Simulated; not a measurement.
# Bi2Sb2S2, revPBE with spin-orbit coupling: a self-consistent calculation at fixed positions

Program: an electronic-structure code (development build), plane waves with its own PAW datasets. The cell is a known structure type with other elements put in, then strained and with its atoms displaced. It was generated, and needn't be a real material.

## Input

Lengths are in Å, energies in eV and positions fractional. Keys for the starting density, mixing and convergence are left out.

```yaml
crystal:
  lattice:
    - [4.035852, -0.018884, -0.056276]
    - [-0.018884, 4.102266, 0.074725]
    - [-0.118499, 0.157348, 8.776848]
  atoms:
    - { symbol: Bi, position: [0.241339, 0.301388, 0.230387] }
    - { symbol: Bi, position: [0.75796, 0.797632, 0.815757] }
    - { symbol: Sb, position: [0.258242, 0.756124, 0.490144] }
    - { symbol: Sb, position: [0.780926, 0.253734, 0.517071] }
    - { symbol: S, position: [0.749882, 0.741307, 0.138136] }
    - { symbol: S, position: [0.324165, 0.198292, 0.851977] }
kpoints:
  mp_grid: { grid: [5, 5, 2], shift: [0.5, 0.5, 0.0] }
magnetization:
  noncollinear: true
  spin_orbit: true
scf:
  occupations: { method: fermi_dirac }
hamiltonian:
  pseudopotentials: { kind: paw_fr }
  xc: revpbe
basis:
  ecutwfc: 420
```

## Result

- Free energy: -39692.7402 eV per cell, -6615.4567 eV per atom (its zero depends on the PAW datasets)
- Energy extrapolated to zero smearing: -39692.6974 eV per cell
- Valence electrons: 72
- k-points at the start of the run: 26
- Spin: spinor wavefunctions, with every site's spin moment under 0.01 μB

Electrons near each atom are the smooth valence density's integral over a sphere (radii in Å: Bi 1.40, Sb 1.40, S 1.32). The spheres may overlap, only waves up to 11 Å⁻¹ are summed, and the values aren't ionic charges.

| Atom | Electrons |
|---|---|
| Bi 1 | 12.75 |
| Bi 2 | 12.79 |
| Sb 3 | 13.23 |
| Sb 4 | 13.22 |
| S 5 | 5.23 |
| S 6 | 5.32 |

Long-wave Fourier components of the smooth valence density, as its integral over the cell times exp(-iG·r), in electrons:

| h k l | d, Å | Re | Im |
|---|---|---|---|
| 0 0 1 | 8.770 | -13.7 | -0.23 |
| 0 0 2 | 4.385 | 2.87 | 4.06 |
| 0 1 0 | 4.100 | 0.98 | 0.24 |
| 1 0 0 | 4.035 | 0.84 | 0.20 |
| 0 1 1 | 3.767 | -9.08 | 9.47 |
| 1 0 -1 | 3.704 | 12.5 | 4.37 |
| 0 1 -1 | 3.664 | 11.2 | -3.75 |
| 1 0 1 | 3.628 | -16.6 | 2.13 |
| 0 1 2 | 3.050 | -4.57 | 6.02 |
| 1 0 -2 | 3.010 | 0.67 | 3.65 |
| 0 1 -2 | 2.943 | 6.04 | -0.78 |
| 1 0 2 | 2.930 | 0.94 | 0.85 |
| 0 0 3 | 2.923 | -31.0 | 5.28 |
| 1 -1 0 | 2.888 | 1.53 | 4.24 |

This state isn't known to be the ground state.
